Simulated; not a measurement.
# C6Lu6F2, r2SCAN: a self-consistent calculation at fixed positions

Program: an electronic-structure code (development build), plane waves with its own PAW datasets. The cell is a known structure type with other elements put in, then strained and with its atoms displaced. It was generated, and needn't be a real material.

## Input

Lengths are in Å, energies in eV and positions fractional. Keys for the starting density, mixing and convergence are left out.

```yaml
crystal:
  lattice:
    - [2.45345, 2.496628, -0.030546]
    - [2.407408, -2.450876, -0.05635]
    - [0.273535, -0.080717, -15.448418]
  atoms:
    - { symbol: C, position: [0.600109, 0.404305, 0.756436] }
    - { symbol: C, position: [0.389421, 0.588563, 0.247849] }
    - { symbol: Lu, position: [0.588386, 0.39826, 0.604979] }
    - { symbol: Lu, position: [0.409537, 0.564299, 0.101659] }
    - { symbol: Lu, position: [0.414606, 0.58569, 0.395274] }
    - { symbol: Lu, position: [0.583059, 0.421757, 0.89613] }
    - { symbol: C, position: [0.127165, 0.954415, 0.586819] }
    - { symbol: C, position: [0.875835, 0.092567, 0.080711] }
    - { symbol: C, position: [0.917708, 0.110982, 0.408068] }
    - { symbol: C, position: [0.102811, 0.889918, 0.914246] }
    - { symbol: F, position: [0.997253, 0.003195, 0.503007] }
    - { symbol: F, position: [0.975429, 0.007345, 0.998132] }
    - { symbol: Lu, position: [0.102303, 0.934991, 0.749193] }
    - { symbol: Lu, position: [0.933187, 0.100034, 0.248999] }
kpoints:
  mp_grid: { grid: [5, 5, 2], shift: [0.5, 0.5, 0.5] }
magnetization:
  spin_polarized: false
scf:
  occupations: { method: fermi_dirac }
  lower_state_search: "off"
hamiltonian:
  pseudopotentials: { kind: paw }
  xc: r2scan
basis:
  ecutwfc: 500
```

## Result

- Free energy: -91583.3186 eV per cell, -6541.6656 eV per atom (its zero depends on the PAW datasets)
- Energy extrapolated to zero smearing: -91583.2536 eV per cell
- Valence electrons: 188
- k-points at the start of the run: 25
- Spin: not polarised

Electrons near each atom are the smooth valence density's integral over a sphere (radii in Å: C 1.06, Lu 1.40, F 0.96). The spheres may overlap, only waves up to 11 Å⁻¹ are summed, and the values aren't ionic charges.

| Atom | Electrons |
|---|---|
| C 1 | 3.87 |
| C 2 | 3.86 |
| Lu 3 | 23.20 |
| Lu 4 | 23.19 |
| Lu 5 | 23.18 |
| Lu 6 | 23.26 |
| C 7 | 4.28 |
| C 8 | 4.33 |
| C 9 | 3.90 |
| C 10 | 4.08 |
| F 11 | 6.99 |
| F 12 | 7.08 |
| Lu 13 | 23.07 |
| Lu 14 | 23.09 |

Long-wave Fourier components of the smooth valence density, as its integral over the cell times exp(-iG·r), in electrons:

| h k l | d, Å | Re | Im |
|---|---|---|---|
| 0 0 1 | 15.440 | 0.79 | 0.52 |
| 0 0 2 | 7.720 | -9.62 | -0.03 |
| 0 0 3 | 5.147 | 1.73 | 0.27 |
| 0 0 4 | 3.860 | -17.9 | -0.87 |
| 1 0 0 | 3.499 | -16.9 | -3.56 |
| 0 1 0 | 3.433 | -16.8 | -7.79 |
| 1 0 1 | 3.426 | -5.25 | -1.68 |
| 1 0 -1 | 3.400 | 4.18 | 3.34 |
| 0 1 1 | 3.375 | 1.49 | 4.07 |
| 0 1 -1 | 3.329 | -6.82 | -2.45 |
| 1 0 2 | 3.209 | -28.2 | 3.45 |
| 0 1 2 | 3.176 | -32.6 | 0.84 |
| 1 0 -2 | 3.166 | -28.1 | 4.53 |
| 0 1 -2 | 3.100 | -23.0 | 3.72 |

This state isn't known to be the ground state.
